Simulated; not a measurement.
# C, r2SCAN: a self-consistent calculation at fixed positions

Program: an electronic-structure code (development build), plane waves with its own PAW datasets. The system is an isolated atom, molecule or cluster in a periodic box.

## Input

Lengths are in Å, energies in eV and positions fractional. Keys for the starting density, mixing and convergence are left out.

```yaml
crystal:
  lattice:
    - [7.110212, 0.0, 0.0]
    - [0.0, 7.110212, 0.0]
    - [0.0, 0.0, 7.110212]
  atoms:
    - { symbol: C, position: [0.5, 0.5, 0.5], spin: 2.0 }
kpoints:
  mp_grid: { grid: [1, 1, 1], shift: [0.0, 0.0, 0.0] }
magnetization:
  spin_polarized: true
scf:
  occupations: { method: fermi_dirac, width: 0.0876 }
hamiltonian:
  pseudopotentials: { kind: paw }
  xc: r2scan
basis:
  ecutwfc: 500
```

## Result

- Free energy: -244.0498 eV per cell, -244.0498 eV per atom (its zero depends on the PAW datasets)
- Energy extrapolated to zero smearing: -244.0496 eV per cell
- Valence electrons: 4
- k-points at the start of the run: 1 (the crystal's symmetry wasn't imposed)
- Spin: collinear
- Total spin moment of the cell: about 2.0 μB

Electrons near each atom are the smooth valence density's integral over a sphere (radii in Å: C 1.06). The spheres may overlap, only waves up to 11 Å⁻¹ are summed, and the values aren't ionic charges. The spin moments are the program's own, from other spheres that don't overlap.

| Atom | Electrons | Spin moment, μB |
|---|---|---|
| C 1 | 2.90 | 2.00 |

Long-wave Fourier components of the smooth valence density, as its integral over the cell times exp(-iG·r), in electrons:

| h k l | d, Å | Re | Im |
|---|---|---|---|
| 0 0 1 | 7.110 | -3.53 | 0.00 |
| 0 1 0 | 7.110 | -3.54 | 0.00 |
| 1 0 0 | 7.110 | -3.55 | 0.00 |
| 0 1 1 | 5.028 | 3.21 | 0.00 |
| 0 1 -1 | 5.028 | 3.07 | 0.00 |
| 1 0 1 | 5.028 | 3.07 | 0.00 |
| 1 0 -1 | 5.028 | 3.23 | 0.00 |
| 1 1 0 | 5.028 | 3.07 | 0.00 |
| 1 -1 0 | 5.028 | 3.25 | 0.00 |
| 1 1 1 | 4.105 | -2.72 | 0.00 |
| 1 1 -1 | 4.105 | -2.74 | 0.00 |
| 1 -1 1 | 4.105 | -2.75 | 0.00 |
| 1 -1 -1 | 4.105 | -3.03 | 0.00 |
| 0 0 2 | 3.555 | 2.49 | 0.00 |

This state isn't known to be the ground state.
